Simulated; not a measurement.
# Pb2SrAl2, HSE06 with spin-orbit coupling: a self-consistent calculation at fixed positions

Program: an electronic-structure code (development build), plane waves with its own PAW datasets. The cell matches entry 7222882 of the Crystallography Open Database, at 1.035 times its volume per atom.

## Input

Lengths are in Å, energies in eV and positions fractional. Keys for the starting density, mixing and convergence are left out.

```yaml
crystal:
  lattice:
    - [0.0, 4.511381, 0.0]
    - [4.511381, 0.0, 0.0]
    - [2.25569, 2.25569, -5.659456]
  atoms:
    - { symbol: Pb, position: [0.378, 0.378, 0.244] }
    - { symbol: Pb, position: [0.622, 0.622, 0.756] }
    - { symbol: Sr, position: [0.0, 0.0, 0.0] }
    - { symbol: Al, position: [0.75, 0.25, 0.5] }
    - { symbol: Al, position: [0.25, 0.75, 0.5] }
kpoints:
  mp_grid: { grid: [3, 3, 2], shift: [0, 0, 0] }
magnetization:
  noncollinear: true
  spin_orbit: true
scf:
  occupations: { method: fermi_dirac }
hamiltonian:
  pseudopotentials: { kind: paw_fr }
  xc: hse06
basis:
  ecutwfc: 420
```

## Result

The hybrid ran on the mesh above. Its free energy and density were then corrected to a 4×4×3 mesh, by adding the change that a PBE run showed between the two meshes.

- Free energy: -28462.5698 eV per cell, -5692.5140 eV per atom (its zero depends on the PAW datasets)
- Valence electrons: 44
- k-points at the start of the run: 8
- Spin: spinor wavefunctions, with every site's spin moment under 0.01 μB

Electrons near each atom are the smooth valence density's integral over a sphere (radii in Å: Pb 1.40, Sr 1.40, Al 1.40). The spheres may overlap, only waves up to 11 Å⁻¹ are summed, and the values aren't ionic charges.

| Atom | Electrons |
|---|---|
| Pb 1 | 12.46 |
| Pb 2 | 12.46 |
| Sr 3 | 8.05 |
| Al 4 | 2.15 |
| Al 5 | 2.15 |

Long-wave Fourier components of the smooth valence density, as its integral over the cell times exp(-iG·r), in electrons:

| h k l | d, Å | Re | Im |
|---|---|---|---|
| 0 0 1 | 5.660 | 4.63 | 0.00 |
| 0 1 1 | 4.191 | -7.99 | 0.00 |
| 1 0 1 | 4.191 | -7.99 | 0.00 |
| 0 1 0 | 4.191 | -7.97 | 0.00 |
| 1 0 0 | 4.191 | -7.97 | 0.00 |
| 1 1 1 | 3.190 | 19.7 | 0.00 |
| 1 -1 0 | 3.190 | 19.7 | 0.00 |
| 0 1 2 | 2.894 | 14.0 | 0.00 |
| 1 0 2 | 2.894 | 14.0 | 0.00 |
| 0 1 -1 | 2.894 | 14.0 | 0.00 |
| 1 0 -1 | 2.894 | 14.0 | 0.00 |
| 0 0 2 | 2.830 | -9.31 | 0.00 |
| 1 1 0 | 2.779 | 5.29 | 0.00 |
| 1 1 2 | 2.779 | 5.30 | 0.00 |

This state isn't known to be the ground state.
